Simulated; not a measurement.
# Zr3In, a composed functional: a self-consistent calculation at fixed positions

Program: an electronic-structure code (development build), plane waves with its own PAW datasets. The cell is strained, with displaced atoms. It was generated, and needn't be a real material.

## Input

Lengths are in Å, energies in eV and positions fractional. Keys for the starting density, mixing and convergence are left out.

```yaml
crystal:
  lattice:
    - [4.444379, -0.0046, 0.001327]
    - [-0.0046, 4.477873, 0.000949]
    - [0.001327, 0.000949, 4.450143]
  atoms:
    - { symbol: Zr, position: [0.959175, 0.458779, 0.488346] }
    - { symbol: Zr, position: [0.503586, 0.994225, 0.504488] }
    - { symbol: Zr, position: [0.453835, 0.532745, 0.968098] }
    - { symbol: In, position: [0.025421, 0.019002, 0.986106] }
kpoints:
  mp_grid: { grid: [4, 4, 4], shift: [0.0, 0.0, 0.5] }
magnetization:
  spin_polarized: false
scf:
  occupations: { method: fermi_dirac }
  lower_state_search: "off"
hamiltonian:
  pseudopotentials: { kind: paw }
  xc: { exchange: { b88: 0.89, rpbe: 0.11 }, correlation: pbe }
basis:
  ecutwfc: 420
```

## Result

- Free energy: -18208.3234 eV per cell, -4552.0808 eV per atom (its zero depends on the PAW datasets)
- Energy extrapolated to zero smearing: -18208.2588 eV per cell
- Valence electrons: 49
- k-points at the start of the run: 32
- Spin: not polarised

Electrons near each atom are the smooth valence density's integral over a sphere (radii in Å: Zr 1.40, In 1.40). The spheres may overlap, only waves up to 11 Å⁻¹ are summed, and the values aren't ionic charges.

| Atom | Electrons |
|---|---|
| Zr 1 | 10.12 |
| Zr 2 | 10.13 |
| Zr 3 | 10.12 |
| In 4 | 11.72 |

Long-wave Fourier components of the smooth valence density, as its integral over the cell times exp(-iG·r), in electrons:

| h k l | d, Å | Re | Im |
|---|---|---|---|
| 0 1 0 | 4.478 | 1.82 | -1.33 |
| 0 0 1 | 4.450 | 1.23 | 2.21 |
| 1 0 0 | 4.444 | 1.38 | -1.67 |
| 1 -1 0 | 3.158 | 0.95 | 3.06 |
| 0 1 1 | 3.157 | 1.37 | 1.77 |
| 0 1 -1 | 3.156 | 1.97 | 1.62 |
| 1 1 0 | 3.151 | 2.22 | -4.82 |
| 1 0 1 | 3.146 | 2.77 | -5.87 |
| 1 0 -1 | 3.144 | 1.61 | -3.58 |
| 1 -1 1 | 2.575 | 19.8 | 3.32 |
| 1 -1 -1 | 2.575 | 20.7 | 0.07 |
| 1 1 1 | 2.573 | 19.8 | 2.73 |
| 1 1 -1 | 2.571 | 20.0 | -0.61 |
| 0 2 0 | 2.239 | 16.1 | -0.64 |

This state isn't known to be the ground state.
